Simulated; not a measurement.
# V2Na2F4O4, r2SCAN: a self-consistent calculation at fixed positions

Program: an electronic-structure code (development build), plane waves with its own PAW datasets. The cell matches entry 2019932 of the Crystallography Open Database, at 0.992 times its volume per atom.

## Input

Lengths are in Å, energies in eV and positions fractional. Keys for the starting density, mixing and convergence are left out.

```yaml
crystal:
  lattice:
    - [6.35245797, 0.0, 0.0]
    - [0.0, 3.61558489, 0.0]
    - [-2.49828438, 0.0, 6.72846883]
  atoms:
    - { symbol: V, position: [0.36125, 0.25, 0.28387] }
    - { symbol: V, position: [0.63875, 0.75, 0.71613] }
    - { symbol: Na, position: [0.135, 0.25, 0.70839] }
    - { symbol: Na, position: [0.865, 0.75, 0.29161] }
    - { symbol: F, position: [0.1213, 0.25, 0.3815] }
    - { symbol: F, position: [0.8787, 0.75, 0.6185] }
    - { symbol: F, position: [0.6398, 0.25, 0.2589] }
    - { symbol: F, position: [0.3602, 0.75, 0.7411] }
    - { symbol: O, position: [0.5938, 0.25, 0.643] }
    - { symbol: O, position: [0.4062, 0.75, 0.357] }
    - { symbol: O, position: [0.2142, 0.25, 0.0565] }
    - { symbol: O, position: [0.7858, 0.75, 0.9435] }
kpoints:
  mp_grid: { grid: [3, 5, 3], shift: [0.0, 0.5, 0.0] }
magnetization:
  spin_polarized: false
scf:
  occupations: { method: fermi_dirac, width: 0.0426 }
  lower_state_search: "off"
hamiltonian:
  pseudopotentials: { kind: paw }
  xc: r2scan
basis:
  ecutwfc: 500
```

## Result

- Free energy: -14336.3995 eV per cell, -1194.7000 eV per atom (its zero depends on the PAW datasets)
- Energy extrapolated to zero smearing: -14336.3995 eV per cell
- Valence electrons: 96
- k-points at the start of the run: 15
- Spin: not polarised

Electrons near each atom are the smooth valence density's integral over a sphere (radii in Å: V 1.40, Na 1.40, F 0.96, O 0.95). The spheres may overlap, only waves up to 11 Å⁻¹ are summed, and the values aren't ionic charges.

| Atom | Electrons |
|---|---|
| V 1 | 14.32 |
| V 2 | 14.32 |
| Na 3 | 8.36 |
| Na 4 | 8.36 |
| F 5 | 6.76 |
| F 6 | 6.76 |
| F 7 | 6.77 |
| F 8 | 6.77 |
| O 9 | 5.73 |
| O 10 | 5.73 |
| O 11 | 5.75 |
| O 12 | 5.75 |

Long-wave Fourier components of the smooth valence density, as the integral over the cell of the density times exp(-iG·r), in electrons:

| h k l | d, Å | Re | Im |
|---|---|---|---|
| 0 0 1 | 6.729 | -16.1 | 0.00 |
| 1 0 0 | 5.955 | -9.37 | 0.00 |
| 1 0 -1 | 5.512 | 11.1 | 0.00 |
| 1 0 1 | 3.845 | -6.33 | 0.00 |
| 1 0 -2 | 3.496 | 7.50 | 0.00 |
| 0 0 2 | 3.364 | -33.4 | 0.00 |
| 0 1 1 | 3.185 | -18.1 | 0.00 |
| 0 1 -1 | 3.185 | 18.1 | 0.00 |
| 2 0 -1 | 3.160 | -24.9 | 0.00 |
| 1 1 0 | 3.091 | -25.5 | 0.00 |
| 1 -1 0 | 3.091 | 25.5 | 0.00 |
| 1 1 -1 | 3.023 | -14.7 | 0.00 |
| 1 -1 -1 | 3.023 | 14.7 | 0.00 |
| 2 0 0 | 2.978 | -10.6 | 0.00 |

This state isn't known to be the ground state.
